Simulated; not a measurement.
# Hg8, a composed functional: a self-consistent calculation at fixed positions

Program: an electronic-structure code (development build), plane waves with its own PAW datasets. The cell is disordered. It was generated, and needn't be a real material.

## Input

Lengths are in Å, energies in eV and positions fractional. Keys for the starting density, mixing and convergence are left out.

```yaml
crystal:
  lattice:
    - [6.159736, -0.078656, 0.562974]
    - [-0.614927, 5.638125, -0.438232]
    - [1.201499, -0.19318, 5.872256]
  atoms:
    - { symbol: Hg, position: [0.548826, 0.004282, 0.372883] }
    - { symbol: Hg, position: [0.553928, 0.4766, 0.092232] }
    - { symbol: Hg, position: [0.941338, 0.840203, 0.003929] }
    - { symbol: Hg, position: [0.847191, 0.134433, 0.677166] }
    - { symbol: Hg, position: [0.280892, 0.293072, 0.773377] }
    - { symbol: Hg, position: [0.934601, 0.330216, 0.221737] }
    - { symbol: Hg, position: [0.429978, 0.821104, 0.835525] }
    - { symbol: Hg, position: [0.121113, 0.764657, 0.393973] }
kpoints:
  mp_grid: { grid: [3, 3, 3], shift: [0.5, 0.5, 0.0] }
magnetization:
  spin_polarized: false
scf:
  occupations: { method: gaussian, width: 0.1576 }
  lower_state_search: "off"
hamiltonian:
  pseudopotentials: { kind: paw }
  xc: { exchange: r2scan, correlation: pbe }
basis:
  ecutwfc: 500
```

## Result

- Free energy: -110607.1282 eV per cell, -13825.8910 eV per atom (its zero depends on the PAW datasets)
- Energy extrapolated to zero smearing: -110607.1078 eV per cell
- Valence electrons: 160
- k-points at the start of the run: 14
- Spin: not polarised

Electrons near each atom are the smooth valence density's integral over a sphere (radii in Å: Hg 1.40). The spheres may overlap, only waves up to 11 Å⁻¹ are summed, and the values aren't ionic charges.

| Atom | Electrons |
|---|---|
| Hg 1 | 18.64 |
| Hg 2 | 18.58 |
| Hg 3 | 18.61 |
| Hg 4 | 18.61 |
| Hg 5 | 18.60 |
| Hg 6 | 18.64 |
| Hg 7 | 18.60 |
| Hg 8 | 18.60 |

Long-wave Fourier components of the smooth valence density, as its integral over the cell times exp(-iG·r), in electrons:

| h k l | d, Å | Re | Im |
|---|---|---|---|
| 1 0 0 | 5.895 | 2.68 | 2.02 |
| 0 0 1 | 5.714 | 12.9 | -2.51 |
| 0 1 0 | 5.615 | 17.0 | -0.32 |
| 1 0 1 | 4.825 | 10.4 | -5.09 |
| 1 -1 0 | 4.273 | -10.9 | 11.3 |
| 0 1 -1 | 4.215 | -27.6 | -7.46 |
| 1 -1 1 | 3.988 | 14.6 | 13.8 |
| 1 1 0 | 3.886 | 14.7 | 5.10 |
| 0 1 1 | 3.824 | -10.8 | 20.5 |
| 1 0 -1 | 3.631 | -18.9 | 13.5 |
| 1 1 1 | 3.401 | 5.37 | -11.5 |
| 1 1 -1 | 3.054 | 7.66 | -4.52 |
| 1 -1 -1 | 3.044 | 48.9 | -25.4 |
| 2 0 1 | 2.977 | -15.8 | -11.3 |

This state isn't known to be the ground state.
